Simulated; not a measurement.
# Os3Y, PBE: a self-consistent calculation at fixed positions

Program: an electronic-structure code (development build), plane waves with its own PAW datasets. The cell is a known structure type with other elements put in, then strained and with its atoms displaced. It was generated, and needn't be a real material.

## Input

Lengths are in Å, energies in eV and positions fractional. Keys for the starting density, mixing and convergence are left out.

```yaml
crystal:
  lattice:
    - [4.125488, 0.174558, -0.0563]
    - [0.174558, 4.121599, -0.032856]
    - [-0.0563, -0.032856, 4.050002]
  atoms:
    - { symbol: Os, position: [0.97531, 0.505312, 0.473511] }
    - { symbol: Os, position: [0.504502, 0.000153, 0.473842] }
    - { symbol: Os, position: [0.503103, 0.483869, 0.051298] }
    - { symbol: "Y", position: [0.95917, 0.019138, 0.956199] }
kpoints:
  mp_grid: { grid: [5, 5, 5], shift: [0.0, 0.5, 0.0] }
magnetization:
  spin_polarized: false
scf:
  occupations: { method: fermi_dirac }
  lower_state_search: "off"
hamiltonian:
  pseudopotentials: { kind: paw }
  xc: pbe
basis:
  ecutwfc: 420
```

## Result

- Free energy: -38000.1236 eV per cell, -9500.0309 eV per atom (its zero depends on the PAW datasets)
- Energy extrapolated to zero smearing: -38000.0304 eV per cell
- Valence electrons: 59
- k-points at the start of the run: 63
- Spin: not polarised

Electrons near each atom are the smooth valence density's integral over a sphere (radii in Å: Os 1.40, Y 1.40). The spheres may overlap, only waves up to 11 Å⁻¹ are summed, and the values aren't ionic charges.

| Atom | Electrons |
|---|---|
| Os 1 | 14.86 |
| Os 2 | 14.87 |
| Os 3 | 14.90 |
| Y 4 | 9.43 |

Long-wave Fourier components of the smooth valence density, as its integral over the cell times exp(-iG·r), in electrons:

| h k l | d, Å | Re | Im |
|---|---|---|---|
| 1 0 0 | 4.113 | -4.79 | 4.23 |
| 0 1 0 | 4.110 | -4.39 | -1.69 |
| 0 0 1 | 4.048 | -4.97 | -5.54 |
| 1 1 0 | 3.038 | -3.80 | 0.64 |
| 1 0 -1 | 2.925 | -3.42 | -4.38 |
| 0 1 -1 | 2.905 | -3.32 | -5.94 |
| 0 1 1 | 2.864 | -3.43 | 2.44 |
| 1 0 1 | 2.848 | -3.43 | 3.90 |
| 1 -1 0 | 2.792 | -3.81 | -0.58 |
| 1 1 -1 | 2.466 | 24.8 | 0.55 |
| 1 1 1 | 2.396 | 23.6 | 2.78 |
| 1 -1 -1 | 2.308 | 22.7 | 0.54 |
| 1 -1 1 | 2.290 | 20.9 | 2.53 |
| 2 0 0 | 2.057 | 18.3 | 2.61 |

This state isn't known to be the ground state.
